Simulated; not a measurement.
# Os2P4, a composed functional: a self-consistent calculation at fixed positions

Program: an electronic-structure code (development build), plane waves with its own PAW datasets. The cell is strained, with displaced atoms. It was generated, and needn't be a real material.

## Input

Lengths are in Å, energies in eV and positions fractional. Keys for the starting density, mixing and convergence are left out.

```yaml
crystal:
  lattice:
    - [5.023103, -0.028081, -0.010154]
    - [-0.032441, 5.866818, -0.039375]
    - [-0.0058, -0.019468, 2.888895]
  atoms:
    - { symbol: Os, position: [0.994415, 0.005739, 0.029491] }
    - { symbol: Os, position: [0.506968, 0.502855, 0.510651] }
    - { symbol: P, position: [0.168922, 0.374937, 0.971484] }
    - { symbol: P, position: [0.837053, 0.646407, 0.024932] }
    - { symbol: P, position: [0.645662, 0.129857, 0.497165] }
    - { symbol: P, position: [0.334901, 0.856005, 0.494751] }
kpoints:
  mp_grid: { grid: [2, 2, 4], shift: [0, 0, 0] }
magnetization:
  spin_polarized: false
scf:
  occupations: { method: fermi_dirac }
hamiltonian:
  pseudopotentials: { kind: paw }
  xc: { preset: r2scan0, exx: 0.251 }
basis:
  ecutwfc: 500
```

## Result

The hybrid ran on the mesh above. Its free energy and density were then corrected to a 4×3×6 mesh, by adding the change that an r2SCAN run showed between the two meshes.

- Free energy: -25826.8156 eV per cell, -4304.4693 eV per atom (its zero depends on the PAW datasets)
- Valence electrons: 52
- k-points at the start of the run: 12
- Spin: not polarised

Electrons near each atom are the smooth valence density's integral over a sphere (radii in Å: Os 1.40, P 1.39). The spheres may overlap, only waves up to 11 Å⁻¹ are summed, and the values aren't ionic charges.

| Atom | Electrons |
|---|---|
| Os 1 | 15.48 |
| Os 2 | 15.62 |
| P 3 | 5.10 |
| P 4 | 5.21 |
| P 5 | 5.12 |
| P 6 | 5.15 |

Long-wave Fourier components of the smooth valence density, as the integral over the cell of the density times exp(-iG·r), in electrons:

| h k l | d, Å | Re | Im |
|---|---|---|---|
| 0 1 0 | 5.866 | -0.04 | 0.29 |
| 1 0 0 | 5.023 | -0.36 | 0.74 |
| 1 -1 0 | 3.837 | 18.8 | 0.51 |
| 1 1 0 | 3.795 | 18.5 | -0.12 |
| 0 2 0 | 2.933 | 16.8 | -0.92 |
| 0 0 1 | 2.889 | -0.18 | -1.10 |
| 0 1 -1 | 2.606 | 12.0 | 1.69 |
| 0 1 1 | 2.578 | 12.4 | -2.38 |
| 1 -2 0 | 2.545 | -3.55 | 0.62 |
| 1 2 0 | 2.521 | 3.41 | 0.36 |
| 2 0 0 | 2.511 | 12.7 | -0.14 |
| 1 0 -1 | 2.509 | 16.8 | 1.86 |
| 1 0 1 | 2.500 | 17.3 | -1.86 |
| 2 -1 0 | 2.318 | 2.25 | 1.20 |

This state isn't known to be the ground state.
